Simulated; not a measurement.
# H2O4In2, PBE: a self-consistent calculation at fixed positions

Program: an electronic-structure code (development build), plane waves with its own PAW datasets. The cell is strained, with displaced atoms. It was generated, and needn't be a real material.

## Input

Lengths are in Å, energies in eV and positions fractional. Keys for the starting density, mixing and convergence are left out.

```yaml
crystal:
  lattice:
    - [5.395749, 0.031397, -0.041118]
    - [0.027219, 4.582092, 0.002379]
    - [-0.025562, 0.001706, 3.332561]
  atoms:
    - { symbol: H, position: [0.519785, 0.205182, 0.991523] }
    - { symbol: H, position: [0.018157, 0.781529, 0.513181] }
    - { symbol: O, position: [0.652272, 0.028086, 0.99396] }
    - { symbol: O, position: [0.13445, 0.990519, 0.51752] }
    - { symbol: O, position: [0.364039, 0.473705, 0.005919] }
    - { symbol: O, position: [0.856706, 0.519468, 0.513348] }
    - { symbol: In, position: [0.003656, 0.264556, 0.000752] }
    - { symbol: In, position: [0.49182, 0.732649, 0.505449] }
kpoints:
  mp_grid: { grid: [4, 4, 5], shift: [0.0, 0.0, 0.5] }
magnetization:
  spin_polarized: false
scf:
  occupations: { method: fermi_dirac, width: 0.0255 }
  lower_state_search: "off"
hamiltonian:
  pseudopotentials: { kind: paw }
  xc: pbe
basis:
  ecutwfc: 420
```

## Result

- Free energy: -13498.0104 eV per cell, -1687.2513 eV per atom (its zero depends on the PAW datasets)
- Energy extrapolated to zero smearing: -13498.0104 eV per cell
- Valence electrons: 52
- k-points at the start of the run: 42
- Spin: not polarised

Electrons near each atom are the smooth valence density's integral over a sphere (radii in Å: H 0.66, O 0.95, In 1.40). The spheres may overlap, only waves up to 11 Å⁻¹ are summed, and the values aren't ionic charges.

| Atom | Electrons |
|---|---|
| H 1 | 0.88 |
| H 2 | 0.75 |
| O 3 | 5.78 |
| O 4 | 5.76 |
| O 5 | 5.69 |
| O 6 | 5.68 |
| In 7 | 11.59 |
| In 8 | 11.49 |

Long-wave Fourier components of the smooth valence density, as the integral over the cell of the density times exp(-iG·r), in electrons:

| h k l | d, Å | Re | Im |
|---|---|---|---|
| 1 0 0 | 5.395 | 0.30 | -0.19 |
| 0 1 0 | 4.582 | -1.68 | -0.86 |
| 1 1 0 | 3.513 | 0.95 | -13.9 |
| 1 -1 0 | 3.472 | 0.46 | 14.2 |
| 0 0 1 | 3.332 | 0.05 | 1.25 |
| 1 0 -1 | 2.855 | 2.62 | 0.09 |
| 1 0 1 | 2.816 | 2.23 | 0.67 |
| 2 0 0 | 2.697 | 11.1 | 0.30 |
| 0 1 1 | 2.696 | -0.24 | -16.3 |
| 0 1 -1 | 2.693 | 0.47 | -17.1 |
| 1 1 -1 | 2.429 | -2.11 | 12.0 |
| 1 -1 -1 | 2.417 | -1.55 | 11.4 |
| 1 1 1 | 2.407 | -0.84 | 11.9 |
| 1 -1 1 | 2.391 | -0.62 | 11.1 |

This state isn't known to be the ground state.
